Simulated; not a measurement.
# K4C4O8, PBEsol: a self-consistent calculation at fixed positions

Program: an electronic-structure code (development build), plane waves with its own PAW datasets. The cell is a known structure type with other elements put in, then strained and with its atoms displaced. It was generated, and needn't be a real material.

## Input

Lengths are in Å, energies in eV and positions fractional. Keys for the starting density, mixing and convergence are left out.

```yaml
crystal:
  lattice:
    - [3.715817, 0.001405, 0.003246]
    - [0.002121, 5.608607, -0.006712]
    - [-0.590977, -0.013515, 11.124154]
  atoms:
    - { symbol: K, position: [0.312048, 0.049493, 0.354852] }
    - { symbol: K, position: [0.649939, 0.570132, 0.139462] }
    - { symbol: K, position: [0.710475, 0.944392, 0.660148] }
    - { symbol: K, position: [0.293861, 0.413059, 0.847772] }
    - { symbol: C, position: [0.144332, 0.031057, 0.067813] }
    - { symbol: C, position: [0.867634, 0.528503, 0.438019] }
    - { symbol: C, position: [0.865371, 0.968269, 0.925518] }
    - { symbol: C, position: [0.06791, 0.458232, 0.564404] }
    - { symbol: O, position: [0.155475, 0.896064, 0.155024] }
    - { symbol: O, position: [0.819137, 0.39226, 0.357784] }
    - { symbol: O, position: [0.842955, 0.115096, 0.846643] }
    - { symbol: O, position: [0.141708, 0.614012, 0.64249] }
    - { symbol: O, position: [0.229182, 0.276265, 0.058842] }
    - { symbol: O, position: [0.838002, 0.762754, 0.432249] }
    - { symbol: O, position: [0.728982, 0.716256, 0.933956] }
    - { symbol: O, position: [0.247782, 0.242473, 0.572774] }
kpoints:
  mp_grid: { grid: [5, 3, 2], shift: [0.5, 0.5, 0.0] }
magnetization:
  spin_polarized: false
scf:
  occupations: { method: fermi_dirac }
  lower_state_search: "off"
hamiltonian:
  pseudopotentials: { kind: paw }
  xc: pbesol
basis:
  ecutwfc: 420
```

## Result

- Free energy: -11538.9134 eV per cell, -721.1821 eV per atom (its zero depends on the PAW datasets)
- Energy extrapolated to zero smearing: -11538.9134 eV per cell
- Valence electrons: 100
- k-points at the start of the run: 16
- Spin: not polarised

Electrons near each atom are the smooth valence density's integral over a sphere (radii in Å: K 1.40, C 1.06, O 0.95). The spheres may overlap, only waves up to 11 Å⁻¹ are summed, and the values aren't ionic charges.

| Atom | Electrons |
|---|---|
| K 1 | 7.92 |
| K 2 | 7.94 |
| K 3 | 7.96 |
| K 4 | 7.97 |
| C 5 | 4.89 |
| C 6 | 5.65 |
| C 7 | 4.82 |
| C 8 | 5.12 |
| O 9 | 5.97 |
| O 10 | 6.07 |
| O 11 | 6.04 |
| O 12 | 5.96 |
| O 13 | 5.73 |
| O 14 | 5.86 |
| O 15 | 5.63 |
| O 16 | 5.77 |

Long-wave Fourier components of the smooth valence density, as the integral over the cell of the density times exp(-iG·r), in electrons:

| h k l | d, Å | Re | Im |
|---|---|---|---|
| 0 0 1 | 11.125 | -0.07 | 1.46 |
| 0 1 0 | 5.609 | -0.38 | -0.81 |
| 0 0 2 | 5.562 | 8.58 | 0.41 |
| 0 1 -1 | 5.013 | 0.81 | -0.38 |
| 0 1 1 | 5.003 | 5.45 | -0.41 |
| 0 1 -2 | 3.954 | -8.76 | -0.85 |
| 0 1 2 | 3.945 | 1.70 | 0.61 |
| 1 0 0 | 3.711 | 12.0 | 0.02 |
| 0 0 3 | 3.708 | 0.49 | -2.29 |
| 1 0 -1 | 3.577 | -2.96 | -2.13 |
| 1 0 1 | 3.466 | -5.58 | 0.70 |
| 1 0 -2 | 3.164 | 19.1 | -0.91 |
| 0 1 -3 | 3.097 | 6.31 | 0.77 |
| 1 1 0 | 3.096 | -15.7 | 0.12 |

This state isn't known to be the ground state.
